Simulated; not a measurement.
# Ag6Te4Rb2, a composed functional: a self-consistent calculation at fixed positions

Program: an electronic-structure code (development build), plane waves with its own PAW datasets. The cell is a crystal's, with a point defect. It was generated, and needn't be a real material.

## Input

Lengths are in Å, energies in eV and positions fractional. Keys for the starting density, mixing and convergence are left out.

```yaml
crystal:
  lattice:
    - [0.059183, 4.59162, -0.023553]
    - [8.787034, -2.183353, 0.101348]
    - [3.518668, 0.089004, -8.609934]
  atoms:
    - { symbol: Ag, position: [0.721915, 0.392915, 0.533637] }
    - { symbol: Ag, position: [0.278236, 0.602119, 0.45712] }
    - { symbol: Te, position: [0.538072, 0.041855, 0.755959] }
    - { symbol: Te, position: [0.450488, 0.931146, 0.252359] }
    - { symbol: Te, position: [0.229235, 0.412861, 0.307248] }
    - { symbol: Ag, position: [0.766452, 0.595515, 0.744115] }
    - { symbol: Te, position: [0.083103, 0.117681, 0.612976] }
    - { symbol: Ag, position: [0.936904, 0.883676, 0.398672] }
    - { symbol: Rb, position: [0.123497, 0.259229, 0.967287] }
    - { symbol: Rb, position: [0.862736, 0.712255, 0.046799] }
    - { symbol: Ag, position: [0.612167, 0.182091, 0.371568] }
    - { symbol: Ag, position: [0.360029, 0.84182, 0.625491] }
kpoints:
  mp_grid: { grid: [4, 3, 2], shift: [0.5, 0.5, 0.5] }
magnetization:
  spin_polarized: false
scf:
  occupations: { method: fermi_dirac }
  lower_state_search: "off"
hamiltonian:
  pseudopotentials: { kind: paw }
  xc: { exchange: pbe, correlation: lyp }
basis:
  ecutwfc: 420
```

## Result

- Free energy: -79960.9913 eV per cell, -6663.4159 eV per atom (its zero depends on the PAW datasets)
- Energy extrapolated to zero smearing: -79960.9322 eV per cell
- Valence electrons: 196
- k-points at the start of the run: 12
- Spin: not polarised

Electrons near each atom are the smooth valence density's integral over a sphere (radii in Å: Ag 1.40, Te 1.40, Rb 1.40). The spheres may overlap, only waves up to 11 Å⁻¹ are summed, and the values aren't ionic charges.

| Atom | Electrons |
|---|---|
| Ag 1 | 18.03 |
| Ag 2 | 18.10 |
| Te 3 | 14.37 |
| Te 4 | 14.24 |
| Te 5 | 14.22 |
| Ag 6 | 17.91 |
| Te 7 | 14.31 |
| Ag 8 | 18.11 |
| Rb 9 | 7.44 |
| Rb 10 | 7.45 |
| Ag 11 | 18.04 |
| Ag 12 | 18.11 |

Long-wave Fourier components of the smooth valence density, as its integral over the cell times exp(-iG·r), in electrons:

| h k l | d, Å | Re | Im |
|---|---|---|---|
| 0 0 1 | 8.645 | -75.9 | 1.10 |
| 0 1 0 | 8.194 | 10.8 | 4.96 |
| 0 1 1 | 7.481 | -7.43 | 0.61 |
| 0 1 -1 | 5.084 | 7.17 | 1.38 |
| 0 1 2 | 4.583 | -10.2 | -10.6 |
| 1 0 0 | 4.443 | -14.5 | 0.81 |
| 1 -1 0 | 4.397 | -21.8 | -8.66 |
| 0 2 1 | 4.380 | 19.3 | -5.78 |
| 0 0 2 | 4.322 | -5.76 | 11.5 |
| 1 0 1 | 4.142 | -7.33 | 4.58 |
| 0 2 0 | 4.097 | 12.4 | 3.48 |
| 1 -1 -1 | 4.068 | -0.87 | 0.81 |
| 1 0 -1 | 3.786 | 21.2 | 4.96 |
| 1 -1 1 | 3.786 | 35.2 | 2.69 |

This state isn't known to be the ground state.
